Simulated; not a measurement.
# CeP2O6H2, PBE: a self-consistent calculation at fixed positions

Program: an electronic-structure code (development build), plane waves with its own PAW datasets. The cell is strained, with displaced atoms. It was generated, and needn't be a real material.

## Input

Lengths are in Å, energies in eV and positions fractional. Keys for the starting density, mixing and convergence are left out.

```yaml
crystal:
  lattice:
    - [2.808592, 4.905186, 0.013584]
    - [-2.784801, 4.89145, 0.048975]
    - [-0.034918, 0.035636, 5.478288]
  atoms:
    - { symbol: Ce, position: [0.009706, 0.997712, 0.482208] }
    - { symbol: P, position: [0.645322, 0.642072, 0.176798] }
    - { symbol: P, position: [0.349052, 0.332827, 0.805637] }
    - { symbol: O, position: [0.813392, 0.803999, 0.295164] }
    - { symbol: O, position: [0.379478, 0.811202, 0.297008] }
    - { symbol: O, position: [0.819885, 0.381045, 0.283985] }
    - { symbol: O, position: [0.625191, 0.188167, 0.731861] }
    - { symbol: O, position: [0.178532, 0.199395, 0.727749] }
    - { symbol: O, position: [0.183375, 0.618162, 0.725667] }
    - { symbol: H, position: [0.646085, 0.680385, 0.948422] }
    - { symbol: H, position: [0.326749, 0.320958, 0.068262] }
kpoints:
  mp_grid: { grid: [4, 4, 4], shift: [0.5, 0.5, 0.5] }
magnetization:
  spin_polarized: false
scf:
  occupations: { method: fermi_dirac }
  lower_state_search: "off"
hamiltonian:
  pseudopotentials: { kind: paw }
  xc: pbe
basis:
  ecutwfc: 420
```

## Result

- Free energy: -11528.4600 eV per cell, -1048.0418 eV per atom (its zero depends on the PAW datasets)
- Energy extrapolated to zero smearing: -11528.4593 eV per cell
- Valence electrons: 60
- k-points at the start of the run: 32
- Spin: not polarised

Electrons near each atom are the smooth valence density's integral over a sphere (radii in Å: Ce 1.40, P 1.39, O 0.95, H 0.66). The spheres may overlap, only waves up to 11 Å⁻¹ are summed, and the values aren't ionic charges.

| Atom | Electrons |
|---|---|
| Ce 1 | 9.55 |
| P 2 | 9.03 |
| P 3 | 9.82 |
| O 4 | 5.71 |
| O 5 | 6.02 |
| O 6 | 6.08 |
| O 7 | 6.04 |
| O 8 | 5.87 |
| O 9 | 6.00 |
| H 10 | 0.87 |
| H 11 | 0.75 |

Long-wave Fourier components of the smooth valence density, as its integral over the cell times exp(-iG·r), in electrons:

| h k l | d, Å | Re | Im |
|---|---|---|---|
| 0 0 1 | 5.478 | -10.8 | -0.35 |
| 1 1 0 | 4.898 | 4.40 | -0.65 |
| 1 0 0 | 4.868 | 4.55 | -0.49 |
| 0 1 0 | 4.847 | 3.32 | -0.25 |
| 1 1 1 | 3.675 | -22.1 | -0.07 |
| 0 1 1 | 3.662 | 6.87 | -1.79 |
| 1 0 -1 | 3.647 | -21.7 | 0.59 |
| 1 0 1 | 3.630 | 5.94 | -0.40 |
| 1 1 -1 | 3.628 | 8.03 | 1.34 |
| 0 1 -1 | 3.599 | -21.9 | -0.82 |
| 2 1 0 | 2.826 | 0.58 | -0.18 |
| 1 2 0 | 2.814 | 1.35 | 0.38 |
| 1 -1 0 | 2.796 | 0.50 | 0.16 |
| 0 0 2 | 2.739 | -20.1 | 3.56 |

This state isn't known to be the ground state.
